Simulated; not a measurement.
# AuNaBa4O8, PBE: a self-consistent calculation at fixed positions

Program: an electronic-structure code (development build), plane waves with its own PAW datasets. The cell is disordered. It was generated, and needn't be a real material.

## Input

Lengths are in Å, energies in eV and positions fractional. Keys for the starting density, mixing and convergence are left out.

```yaml
crystal:
  lattice:
    - [6.279525, 2.736208, 2.233706]
    - [-1.077403, 6.87242, -1.127732]
    - [0.086984, -1.218878, 6.800402]
  atoms:
    - { symbol: Au, position: [0.109567, 0.206601, 0.805867] }
    - { symbol: Na, position: [0.973379, 0.826452, 0.715595] }
    - { symbol: Ba, position: [0.671631, 0.560201, 0.032294] }
    - { symbol: Ba, position: [0.433798, 0.139513, 0.350249] }
    - { symbol: Ba, position: [0.123341, 0.673217, 0.155478] }
    - { symbol: Ba, position: [0.82527, 0.407691, 0.443738] }
    - { symbol: O, position: [0.32103, 0.939893, 0.849881] }
    - { symbol: O, position: [0.848211, 0.026587, 0.11964] }
    - { symbol: O, position: [0.414042, 0.55955, 0.410951] }
    - { symbol: O, position: [0.315401, 0.664059, 0.714231] }
    - { symbol: O, position: [0.23322, 0.248747, 0.087776] }
    - { symbol: O, position: [0.009794, 0.059939, 0.511799] }
    - { symbol: O, position: [0.105444, 0.049263, 0.107563] }
    - { symbol: O, position: [0.735633, 0.040476, 0.588587] }
kpoints:
  mp_grid: { grid: [3, 3, 3], shift: [0.0, 0.0, 0.0] }
magnetization:
  spin_polarized: false
scf:
  occupations: { method: fermi_dirac }
  lower_state_search: "off"
hamiltonian:
  pseudopotentials: { kind: paw }
  xc: pbe
basis:
  ecutwfc: 420
```

## Result

- Free energy: -42960.2882 eV per cell, -3068.5920 eV per atom (its zero depends on the PAW datasets)
- Energy extrapolated to zero smearing: -42960.1343 eV per cell
- Valence electrons: 116
- k-points at the start of the run: 14
- Spin: not polarised

Electrons near each atom are the smooth valence density's integral over a sphere (radii in Å: Au 1.40, Na 1.40, Ba 1.40, O 0.95). The spheres may overlap, only waves up to 11 Å⁻¹ are summed, and the values aren't ionic charges.

| Atom | Electrons |
|---|---|
| Au 1 | 17.73 |
| Na 2 | 8.28 |
| Ba 3 | 7.36 |
| Ba 4 | 7.33 |
| Ba 5 | 7.37 |
| Ba 6 | 7.35 |
| O 7 | 5.29 |
| O 8 | 5.42 |
| O 9 | 5.41 |
| O 10 | 5.32 |
| O 11 | 5.44 |
| O 12 | 5.40 |
| O 13 | 5.36 |
| O 14 | 5.32 |

Long-wave Fourier components of the smooth valence density, as its integral over the cell times exp(-iG·r), in electrons:

| h k l | d, Å | Re | Im |
|---|---|---|---|
| 1 0 0 | 6.666 | 23.6 | -16.9 |
| 0 1 0 | 6.352 | 15.5 | -12.6 |
| 0 0 1 | 6.140 | 4.13 | 7.77 |
| 0 1 -1 | 5.686 | 2.86 | -9.90 |
| 1 0 1 | 5.537 | 15.6 | 0.90 |
| 1 1 0 | 5.478 | 11.5 | -12.8 |
| 1 -1 1 | 4.429 | 2.67 | 2.17 |
| 1 1 -1 | 4.230 | -19.5 | -11.7 |
| 1 -1 0 | 4.040 | 20.9 | 4.95 |
| 1 1 1 | 3.958 | 0.12 | -11.6 |
| 1 0 -1 | 3.909 | -0.87 | -22.6 |
| 0 1 1 | 3.735 | 0.77 | 6.87 |
| 2 0 1 | 3.456 | -4.52 | -15.8 |
| 0 2 -1 | 3.432 | -1.18 | 12.8 |

This state isn't known to be the ground state.
